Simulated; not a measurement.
# Au8, PBE: a self-consistent calculation at fixed positions

Program: an electronic-structure code (development build), plane waves with its own PAW datasets. The cell is strained, with displaced atoms. It was generated, and needn't be a real material.

## Input

Lengths are in Å, energies in eV and positions fractional. Keys for the starting density, mixing and convergence are left out.

```yaml
crystal:
  lattice:
    - [-4.206406, 0.150067, 0.044564]
    - [-2.320116, 4.020877, 5.915398]
    - [1.975417, 3.948663, -2.038556]
  atoms:
    - { symbol: Au, position: [0.998562, 0.989171, 0.014257] }
    - { symbol: Au, position: [0.504049, 0.490546, 0.513738] }
    - { symbol: Au, position: [0.763052, 0.745561, 0.256338] }
    - { symbol: Au, position: [0.600386, 0.120106, 0.344721] }
    - { symbol: Au, position: [0.246446, 0.236237, 0.73433] }
    - { symbol: Au, position: [0.877457, 0.383713, 0.11701] }
    - { symbol: Au, position: [0.136831, 0.622316, 0.878662] }
    - { symbol: Au, position: [0.383921, 0.870266, 0.635683] }
kpoints:
  mp_grid: { grid: [5, 3, 4], shift: [0.0, 0.5, 0.0] }
magnetization:
  spin_polarized: false
scf:
  occupations: { method: methfessel_paxton, width: 0.1092 }
  lower_state_search: "off"
hamiltonian:
  pseudopotentials: { kind: paw }
  xc: pbe
basis:
  ecutwfc: 420
```

## Result

- Free energy: -105193.8769 eV per cell, -13149.2346 eV per atom (its zero depends on the PAW datasets)
- Energy extrapolated to zero smearing: -105193.8766 eV per cell
- Valence electrons: 152
- k-points at the start of the run: 31
- Spin: not polarised

Electrons near each atom are the smooth valence density's integral over a sphere (radii in Å: Au 1.40). The spheres may overlap, only waves up to 11 Å⁻¹ are summed, and the values aren't ionic charges.

| Atom | Electrons |
|---|---|
| Au 1 | 17.93 |
| Au 2 | 17.93 |
| Au 3 | 17.96 |
| Au 4 | 17.94 |
| Au 5 | 17.93 |
| Au 6 | 17.94 |
| Au 7 | 17.94 |
| Au 8 | 17.93 |

Long-wave Fourier components of the smooth valence density, as its integral over the cell times exp(-iG·r), in electrons:

| h k l | d, Å | Re | Im |
|---|---|---|---|
| 0 1 0 | 7.029 | 0.15 | 1.42 |
| 0 0 1 | 4.461 | 1.62 | -0.94 |
| 0 1 1 | 3.996 | 0.11 | -0.68 |
| 1 1 0 | 3.833 | -3.06 | 0.57 |
| 1 0 0 | 3.638 | -1.06 | -1.44 |
| 1 0 -1 | 3.608 | -0.48 | 3.74 |
| 1 1 -1 | 3.600 | -1.73 | -1.13 |
| 0 1 -1 | 3.573 | 1.20 | 3.26 |
| 0 2 0 | 3.515 | 1.92 | 0.28 |
| 1 2 0 | 3.146 | -3.98 | 3.44 |
| 0 2 1 | 2.942 | 1.62 | -2.05 |
| 1 -1 -1 | 2.924 | -0.98 | 0.40 |
| 1 2 -1 | 2.911 | -0.34 | 7.05 |
| 1 -1 0 | 2.845 | 0.03 | -3.39 |

This state isn't known to be the ground state.
